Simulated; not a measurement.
# N2C4H3, r2SCAN: a self-consistent calculation at fixed positions

Program: an electronic-structure code (development build), plane waves with its own PAW datasets. The system is an isolated atom, molecule or cluster in a periodic box.

## Input

Lengths are in Å, energies in eV and positions fractional. Keys for the starting density, mixing and convergence are left out.

```yaml
crystal:
  lattice:
    - [10.16339, 0.0, 0.0]
    - [0.0, 14.37859, 0.0]
    - [0.0, 0.0, 13.245876]
  atoms:
    - { symbol: "N", position: [0.498347353, 0.441857102, 0.462075552] }
    - { symbol: C, position: [0.520187285, 0.526404787, 0.435581752] }
    - { symbol: C, position: [0.530671777, 0.586540773, 0.513010354] }
    - { symbol: "N", position: [0.515557801, 0.566910921, 0.612583457] }
    - { symbol: C, position: [0.490804821, 0.470298579, 0.636049623], spin: 1.0 }
    - { symbol: C, position: [0.491797252, 0.402319908, 0.560390676] }
    - { symbol: H, position: [0.531430727, 0.546020557, 0.363950377] }
    - { symbol: H, position: [0.530548804, 0.661211044, 0.499927981] }
    - { symbol: H, position: [0.468569273, 0.338788956, 0.578303688] }
kpoints:
  mp_grid: { grid: [1, 1, 1], shift: [0.0, 0.0, 0.0] }
magnetization:
  spin_polarized: true
scf:
  occupations: { method: fermi_dirac }
hamiltonian:
  pseudopotentials: { kind: paw }
  xc: r2scan
basis:
  ecutwfc: 500
```

## Result

- Free energy: -1818.9893 eV per cell, -202.1099 eV per atom (its zero depends on the PAW datasets)
- Energy extrapolated to zero smearing: -1818.9893 eV per cell
- Valence electrons: 29
- k-points at the start of the run: 1
- Spin: collinear
- Total spin moment of the cell: about 1.0 μB

Electrons near each atom are the smooth valence density's integral over a sphere (radii in Å: N 1.02, C 1.06, H 0.66). The spheres may overlap, only waves up to 11 Å⁻¹ are summed, and the values aren't ionic charges. The spin moments are the program's own, from other spheres that don't overlap.

| Atom | Electrons | Spin moment, μB |
|---|---|---|
| N 1 | 5.42 | 0.07 |
| C 2 | 5.18 | -0.01 |
| C 3 | 4.88 | 0.02 |
| N 4 | 5.25 | 0.03 |
| C 5 | 4.17 | 0.30 |
| C 6 | 4.72 | 0.01 |
| H 7 | 1.00 | 0.01 |
| H 8 | 0.89 | 0.00 |
| H 9 | 1.03 | 0.00 |

Long-wave Fourier components of the smooth valence density, as its integral over the cell times exp(-iG·r), in electrons:

| h k l | d, Å | Re | Im |
|---|---|---|---|
| 0 1 0 | 14.379 | -25.3 | 0.21 |
| 0 0 1 | 13.246 | -24.5 | 5.00 |
| 1 0 0 | 10.163 | -27.5 | 1.39 |
| 0 1 1 | 9.742 | 21.3 | -4.29 |
| 0 1 -1 | 9.742 | 21.0 | 4.07 |
| 1 1 0 | 8.299 | 22.8 | -1.39 |
| 1 -1 0 | 8.299 | 25.1 | -1.07 |
| 1 0 1 | 8.063 | 23.4 | -5.99 |
| 1 0 -1 | 8.063 | 23.0 | 3.49 |
| 0 2 0 | 7.189 | 16.2 | -0.47 |
| 1 1 1 | 7.033 | -19.4 | 4.91 |
| 1 1 -1 | 7.033 | -18.8 | -2.58 |
| 1 -1 1 | 7.033 | -21.2 | 5.22 |
| 1 -1 -1 | 7.033 | -21.0 | -3.13 |

This state isn't known to be the ground state.
